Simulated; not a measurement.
# Mg3Au3Gd3, PBE: a self-consistent calculation at fixed positions

Program: an electronic-structure code (development build), plane waves with its own PAW datasets. The cell matches entry 1510159 of the Crystallography Open Database, at 0.972 times its volume per atom.

## Input

Lengths are in Å, energies in eV and positions fractional. Keys for the starting density, mixing and convergence are left out.

```yaml
crystal:
  lattice:
    - [7.491447, 0.0, 0.0]
    - [-3.7457235, 6.48778328, 0.0]
    - [0.0, 0.0, 4.0880538]
  atoms:
    - { symbol: Mg, position: [0.754, 0.0, 0.5] }
    - { symbol: Mg, position: [0.246, 0.246, 0.5] }
    - { symbol: Mg, position: [0.0, 0.754, 0.5] }
    - { symbol: Au, position: [0.0, 0.0, 0.0] }
    - { symbol: Au, position: [0.3333, 0.6667, 0.5] }
    - { symbol: Au, position: [0.6667, 0.3333, 0.5] }
    - { symbol: Gd, position: [0.4125, 0.0, 0.0], spin: 7.0 }
    - { symbol: Gd, position: [0.5875, 0.5875, 0.0], spin: 7.0 }
    - { symbol: Gd, position: [0.0, 0.4125, 0.0], spin: 7.0 }
kpoints:
  mp_grid: { grid: [3, 3, 5], shift: [0.0, 0.0, 0.0] }
magnetization:
  spin_polarized: true
scf:
  occupations: { method: fermi_dirac, width: 0.0298 }
hamiltonian:
  pseudopotentials: { kind: paw }
  xc: pbe
basis:
  ecutwfc: 420
```

## Result

- Free energy: -73222.0648 eV per cell, -8135.7850 eV per atom (its zero depends on the PAW datasets)
- Energy extrapolated to zero smearing: -73222.0565 eV per cell
- Valence electrons: 141
- k-points at the start of the run: 12
- Spin: collinear
- Total spin moment of the cell: about 21.9 μB

Electrons near each atom are the smooth valence density's integral over a sphere (radii in Å: Mg 1.40, Au 1.40, Gd 1.40). The spheres may overlap, only waves up to 11 Å⁻¹ are summed, and the values aren't ionic charges. The spin moments are the program's own, from other spheres that don't overlap.

| Atom | Electrons | Spin moment, μB |
|---|---|---|
| Mg 1 | 9.10 | 0.01 |
| Mg 2 | 9.10 | 0.01 |
| Mg 3 | 9.10 | 0.01 |
| Au 4 | 18.00 | 0.02 |
| Au 5 | 17.97 | 0.01 |
| Au 6 | 17.97 | 0.01 |
| Gd 7 | 15.72 | 6.99 |
| Gd 8 | 15.72 | 6.99 |
| Gd 9 | 15.72 | 6.99 |

Long-wave Fourier components of the smooth valence density, as its integral over the cell times exp(-iG·r), in electrons:

| h k l | d, Å | Re | Im |
|---|---|---|---|
| 1 -1 0 | 6.488 | -1.46 | 0.00 |
| 0 1 0 | 6.488 | -1.45 | 0.00 |
| 1 0 0 | 6.488 | -1.45 | 0.00 |
| 0 0 1 | 4.088 | 0.12 | 0.00 |
| 1 -2 0 | 3.746 | 18.7 | -8.51 |
| 2 -1 0 | 3.746 | 18.7 | 8.51 |
| 1 1 0 | 3.746 | 18.7 | -8.51 |
| 1 -1 1 | 3.459 | 10.1 | 0.00 |
| 1 -1 -1 | 3.459 | 10.1 | 0.00 |
| 0 1 1 | 3.459 | 10.1 | 0.00 |
| 0 1 -1 | 3.459 | 10.1 | 0.00 |
| 1 0 1 | 3.459 | 10.1 | 0.00 |
| 1 0 -1 | 3.459 | 10.1 | 0.00 |
| 2 -2 0 | 3.244 | 13.8 | 0.00 |

This state isn't known to be the ground state.
